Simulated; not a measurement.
# Se2Cl2O2, BLYP: a self-consistent calculation at fixed positions

Program: an electronic-structure code (development build), plane waves with its own PAW datasets. The cell is a known structure type with other elements put in, then strained and with its atoms displaced. It was generated, and needn't be a real material.

## Input

Lengths are in Å, energies in eV and positions fractional. Keys for the starting density, mixing and convergence are left out.

```yaml
crystal:
  lattice:
    - [4.072041, 0.007272, -0.00292]
    - [0.006485, 3.624227, -0.006646]
    - [-0.006187, -0.015789, 8.63157]
  atoms:
    - { symbol: Se, position: [0.985343, 0.528045, 0.126026] }
    - { symbol: Se, position: [0.493751, 0.980956, 0.894701] }
    - { symbol: Cl, position: [0.009379, 0.976136, 0.295603] }
    - { symbol: Cl, position: [0.510815, 0.464314, 0.671512] }
    - { symbol: O, position: [0.028747, 0.001255, 0.930804] }
    - { symbol: O, position: [0.508624, 0.519675, 0.064917] }
kpoints:
  mp_grid: { grid: [5, 5, 2], shift: [0.5, 0.5, 0.0] }
magnetization:
  spin_polarized: false
scf:
  occupations: { method: fermi_dirac, width: 0.0178 }
  lower_state_search: "off"
hamiltonian:
  pseudopotentials: { kind: paw }
  xc: blyp
basis:
  ecutwfc: 420
```

## Result

- Free energy: -14262.3722 eV per cell, -2377.0620 eV per atom (its zero depends on the PAW datasets)
- Energy extrapolated to zero smearing: -14262.3684 eV per cell
- Valence electrons: 58
- k-points at the start of the run: 26
- Spin: not polarised

Electrons near each atom are the smooth valence density's integral over a sphere (radii in Å: Se 1.40, Cl 1.28, O 0.95). The spheres may overlap, only waves up to 11 Å⁻¹ are summed, and the values aren't ionic charges.

| Atom | Electrons |
|---|---|
| Se 1 | 15.00 |
| Se 2 | 14.83 |
| Cl 3 | 6.24 |
| Cl 4 | 6.09 |
| O 5 | 5.57 |
| O 6 | 5.55 |

Long-wave Fourier components of the smooth valence density, as its integral over the cell times exp(-iG·r), in electrons:

| h k l | d, Å | Re | Im |
|---|---|---|---|
| 0 0 1 | 8.632 | 28.0 | -1.70 |
| 0 0 2 | 4.316 | 2.93 | -1.80 |
| 1 0 0 | 4.072 | -0.13 | 0.07 |
| 1 0 -1 | 3.685 | -1.30 | 19.6 |
| 1 0 1 | 3.681 | 0.73 | -20.0 |
| 0 1 0 | 3.624 | 0.10 | 3.72 |
| 0 1 -1 | 3.346 | -0.42 | -8.31 |
| 0 1 1 | 3.337 | 3.94 | 14.7 |
| 1 0 -2 | 2.964 | -6.30 | 9.34 |
| 1 0 2 | 2.960 | -1.53 | -10.2 |
| 0 0 3 | 2.877 | -3.35 | 4.25 |
| 0 1 -2 | 2.780 | 1.47 | -29.6 |
| 0 1 2 | 2.770 | 1.71 | 30.7 |
| 1 1 0 | 2.712 | -5.97 | -1.45 |

This state isn't known to be the ground state.
